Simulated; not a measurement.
# Cr2V2O6, PBE with on-site exact exchange: a self-consistent calculation at fixed positions

Program: an electronic-structure code (development build), plane waves with its own PAW datasets. The cell is a known structure type with other elements put in, at an estimated volume. It was generated, and needn't be a real material.

## Input

Lengths are in Å, energies in eV and positions fractional. Keys for the starting density, mixing and convergence are left out.

```yaml
crystal:
  lattice:
    - [2.33221511, -1.62516177, -4.16168809]
    - [0.0, 2.84259168, -4.16168809]
    - [3.11326802, 1.62516177, 4.16168809]
  atoms:
    - { symbol: Cr, position: [0.353, 0.353, 0.059] }
    - { symbol: Cr, position: [0.647, 0.647, 0.941] }
    - { symbol: V, position: [0.142, 0.142, 0.426] }
    - { symbol: V, position: [0.858, 0.858, 0.574] }
    - { symbol: O, position: [0.555, 0.945, 0.75] }
    - { symbol: O, position: [0.25, 0.555, 0.75] }
    - { symbol: O, position: [0.945, 0.25, 0.75] }
    - { symbol: O, position: [0.445, 0.055, 0.25] }
    - { symbol: O, position: [0.75, 0.445, 0.25] }
    - { symbol: O, position: [0.055, 0.75, 0.25] }
kpoints:
  mp_grid: { grid: [4, 4, 4], shift: [0.0, 0.0, 0.5] }
magnetization:
  spin_polarized: true
scf:
  occupations: { method: fermi_dirac }
  lower_state_search: standard
hamiltonian:
  pseudopotentials: { kind: paw }
  xc: pbe
  hubbard:
    projectors: all-electron-ortho-atomic
    sites:
      - { species: Cr, l: d, exx: { coeff: 0.12 } }
      - { species: V, l: d, exx: { coeff: 0.15 } }
basis:
  ecutwfc: 420
```

## Result

- Free energy: -15980.9137 eV per cell, -1598.0914 eV per atom (its zero depends on the PAW datasets)
- Energy extrapolated to zero smearing: -15980.9126 eV per cell
- Valence electrons: 90
- k-points at the start of the run: 32 (the crystal's symmetry wasn't imposed)
- Spin: collinear
- Total spin moment of the cell: about 0.0 μB

Electrons near each atom are the smooth valence density's integral over a sphere (radii in Å: Cr 1.40, V 1.40, O 0.95). The spheres may overlap, only waves up to 11 Å⁻¹ are summed, and the values aren't ionic charges. The spin moments are the program's own, from other spheres that don't overlap.

| Atom | Electrons | Spin moment, μB |
|---|---|---|
| Cr 1 | 13.86 | 2.37 |
| Cr 2 | 13.86 | -2.37 |
| V 3 | 12.76 | -1.40 |
| V 4 | 12.76 | 1.40 |
| O 5 | 5.78 | 0.00 |
| O 6 | 5.78 | 0.00 |
| O 7 | 5.78 | 0.00 |
| O 8 | 5.78 | 0.00 |
| O 9 | 5.78 | 0.00 |
| O 10 | 5.78 | 0.00 |

Long-wave Fourier components of the smooth valence density, as its integral over the cell times exp(-iG·r), in electrons:

| h k l | d, Å | Re | Im |
|---|---|---|---|
| 0 0 1 | 4.603 | 2.70 | 0.00 |
| 1 0 0 | 4.162 | -0.82 | 0.00 |
| 0 1 0 | 4.162 | -0.82 | 0.00 |
| 1 1 -1 | 4.162 | -0.82 | 0.00 |
| 1 0 -1 | 3.689 | -12.8 | 0.00 |
| 0 1 -1 | 3.689 | -12.8 | 0.00 |
| 1 1 0 | 3.689 | -12.8 | 0.00 |
| 1 0 1 | 2.708 | -25.9 | 0.00 |
| 0 1 1 | 2.708 | -25.9 | 0.00 |
| 1 1 -2 | 2.708 | -25.9 | 0.00 |
| 1 -1 0 | 2.520 | 19.3 | 0.00 |
| 2 1 -1 | 2.520 | 19.3 | 0.00 |
| 1 2 -1 | 2.520 | 19.3 | 0.00 |
| 1 1 1 | 2.334 | -1.94 | 0.00 |

This state isn't known to be the ground state.
